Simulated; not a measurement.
# LiCs2OsB6, PBE: a self-consistent calculation at fixed positions

Program: an electronic-structure code (development build), plane waves with its own PAW datasets. The cell is a known structure type with other elements put in, at an estimated volume. It was generated, and needn't be a real material.

## Input

Lengths are in Å, energies in eV and positions fractional. Keys for the starting density, mixing and convergence are left out.

```yaml
crystal:
  lattice:
    - [0.0, 4.078104, 4.078104]
    - [4.078104, 0.0, 4.078104]
    - [4.078104, 4.078104, 0.0]
  atoms:
    - { symbol: Li, position: [0.5, 0.5, 0.5] }
    - { symbol: Cs, position: [0.25, 0.25, 0.25] }
    - { symbol: Cs, position: [0.75, 0.75, 0.75] }
    - { symbol: Os, position: [0.0, 0.0, 0.0] }
    - { symbol: B, position: [0.767, 0.233, 0.233] }
    - { symbol: B, position: [0.233, 0.767, 0.233] }
    - { symbol: B, position: [0.233, 0.767, 0.767] }
    - { symbol: B, position: [0.767, 0.233, 0.767] }
    - { symbol: B, position: [0.233, 0.233, 0.767] }
    - { symbol: B, position: [0.767, 0.767, 0.233] }
kpoints:
  mp_grid: { grid: [4, 4, 4], shift: [0.0, 0.0, 0.0] }
magnetization:
  spin_polarized: false
scf:
  occupations: { method: fermi_dirac }
  lower_state_search: "off"
hamiltonian:
  pseudopotentials: { kind: paw }
  xc: pbe
basis:
  ecutwfc: 420
```

## Result

- Free energy: -23847.0375 eV per cell, -2384.7037 eV per atom (its zero depends on the PAW datasets)
- Energy extrapolated to zero smearing: -23846.9519 eV per cell
- Valence electrons: 55
- k-points at the start of the run: 8
- Spin: not polarised

Electrons near each atom are the smooth valence density's integral over a sphere (radii in Å: Li 1.40, Cs 1.40, Os 1.40, B 1.15). The spheres may overlap, only waves up to 11 Å⁻¹ are summed, and the values aren't ionic charges.

| Atom | Electrons |
|---|---|
| Li 1 | 3.70 |
| Cs 2 | 6.89 |
| Cs 3 | 6.89 |
| Os 4 | 16.56 |
| B 5 | 2.76 |
| B 6 | 2.76 |
| B 7 | 2.76 |
| B 8 | 2.76 |
| B 9 | 2.76 |
| B 10 | 2.76 |

Long-wave Fourier components of the smooth valence density, as its integral over the cell times exp(-iG·r), in electrons:

| h k l | d, Å | Re | Im |
|---|---|---|---|
| 0 0 1 | 4.709 | 11.4 | 0.00 |
| 0 1 0 | 4.709 | 11.4 | 0.00 |
| 1 0 0 | 4.709 | 11.4 | 0.00 |
| 1 1 1 | 4.709 | 11.4 | 0.00 |
| 0 1 1 | 4.078 | 8.27 | 0.00 |
| 1 0 1 | 4.078 | 8.27 | 0.00 |
| 1 1 0 | 4.078 | 8.27 | 0.00 |
| 1 2 1 | 2.884 | 13.9 | 0.00 |
| 2 1 1 | 2.884 | 13.9 | 0.00 |
| 0 1 -1 | 2.884 | 13.9 | 0.00 |
| 1 0 -1 | 2.884 | 13.9 | 0.00 |
| 1 1 2 | 2.884 | 13.9 | 0.00 |
| 1 -1 0 | 2.884 | 13.9 | 0.00 |
| 0 1 2 | 2.459 | 5.26 | 0.00 |

This state isn't known to be the ground state.
